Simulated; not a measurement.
# Cu2Ag4S8, PBE: a self-consistent calculation at fixed positions

Program: an electronic-structure code (development build), plane waves with its own PAW datasets. The cell is a known structure type with other elements put in, then strained and with its atoms displaced. It was generated, and needn't be a real material.

## Input

Lengths are in Å, energies in eV and positions fractional. Keys for the starting density, mixing and convergence are left out.

```yaml
crystal:
  lattice:
    - [0.008179, 5.063828, 5.040874]
    - [5.082802, -0.007962, 5.057016]
    - [5.069683, 5.066851, 0.005157]
  atoms:
    - { symbol: Cu, position: [0.048288, 0.993539, 0.974514] }
    - { symbol: Cu, position: [0.262813, 0.284026, 0.196721] }
    - { symbol: Ag, position: [0.658034, 0.628863, 0.607097] }
    - { symbol: Ag, position: [0.088681, 0.620844, 0.669803] }
    - { symbol: Ag, position: [0.626727, 0.616772, 0.129518] }
    - { symbol: Ag, position: [0.606248, 0.105012, 0.664298] }
    - { symbol: S, position: [0.363467, 0.414299, 0.370731] }
    - { symbol: S, position: [0.373709, 0.900958, 0.887141] }
    - { symbol: S, position: [0.354975, 0.418455, 0.851162] }
    - { symbol: S, position: [0.846641, 0.42193, 0.84131] }
    - { symbol: S, position: [0.845875, 0.352291, 0.453766] }
    - { symbol: S, position: [0.853628, 0.843475, 0.889398] }
    - { symbol: S, position: [0.387964, 0.834629, 0.399665] }
    - { symbol: S, position: [0.864263, 0.879585, 0.380201] }
kpoints:
  mp_grid: { grid: [3, 3, 3], shift: [0.0, 0.0, 0.0] }
magnetization:
  spin_polarized: false
scf:
  occupations: { method: fermi_dirac }
  lower_state_search: "off"
hamiltonian:
  pseudopotentials: { kind: paw }
  xc: pbe
basis:
  ecutwfc: 420
```

## Result

- Free energy: -50823.0059 eV per cell, -3630.2147 eV per atom (its zero depends on the PAW datasets)
- Energy extrapolated to zero smearing: -50822.8353 eV per cell
- Valence electrons: 162
- k-points at the start of the run: 14
- Spin: not polarised

Electrons near each atom are the smooth valence density's integral over a sphere (radii in Å: Cu 1.40, Ag 1.40, S 1.32). The spheres may overlap, only waves up to 11 Å⁻¹ are summed, and the values aren't ionic charges.

| Atom | Electrons |
|---|---|
| Cu 1 | 18.87 |
| Cu 2 | 18.66 |
| Ag 3 | 18.63 |
| Ag 4 | 18.52 |
| Ag 5 | 18.36 |
| Ag 6 | 18.36 |
| S 7 | 5.24 |
| S 8 | 5.79 |
| S 9 | 5.55 |
| S 10 | 5.59 |
| S 11 | 5.35 |
| S 12 | 5.50 |
| S 13 | 5.22 |
| S 14 | 5.32 |

Long-wave Fourier components of the smooth valence density, as its integral over the cell times exp(-iG·r), in electrons:

| h k l | d, Å | Re | Im |
|---|---|---|---|
| 0 1 0 | 5.860 | -12.1 | 11.6 |
| 1 1 1 | 5.848 | -7.16 | -10.6 |
| 0 0 1 | 5.840 | 2.18 | 16.7 |
| 1 0 0 | 5.835 | -6.16 | 6.23 |
| 0 1 1 | 5.072 | 1.04 | 1.43 |
| 1 0 1 | 5.069 | -3.34 | -6.71 |
| 1 1 0 | 5.046 | -10.1 | 0.01 |
| 1 -1 0 | 3.587 | 30.2 | -8.05 |
| 1 2 1 | 3.585 | 31.5 | -5.20 |
| 1 1 2 | 3.584 | 27.9 | -3.85 |
| 0 1 -1 | 3.580 | 28.8 | -10.5 |
| 2 1 1 | 3.572 | 30.9 | -2.42 |
| 1 0 -1 | 3.570 | 28.7 | -21.3 |
| 0 2 1 | 3.062 | 36.4 | 34.4 |

This state isn't known to be the ground state.
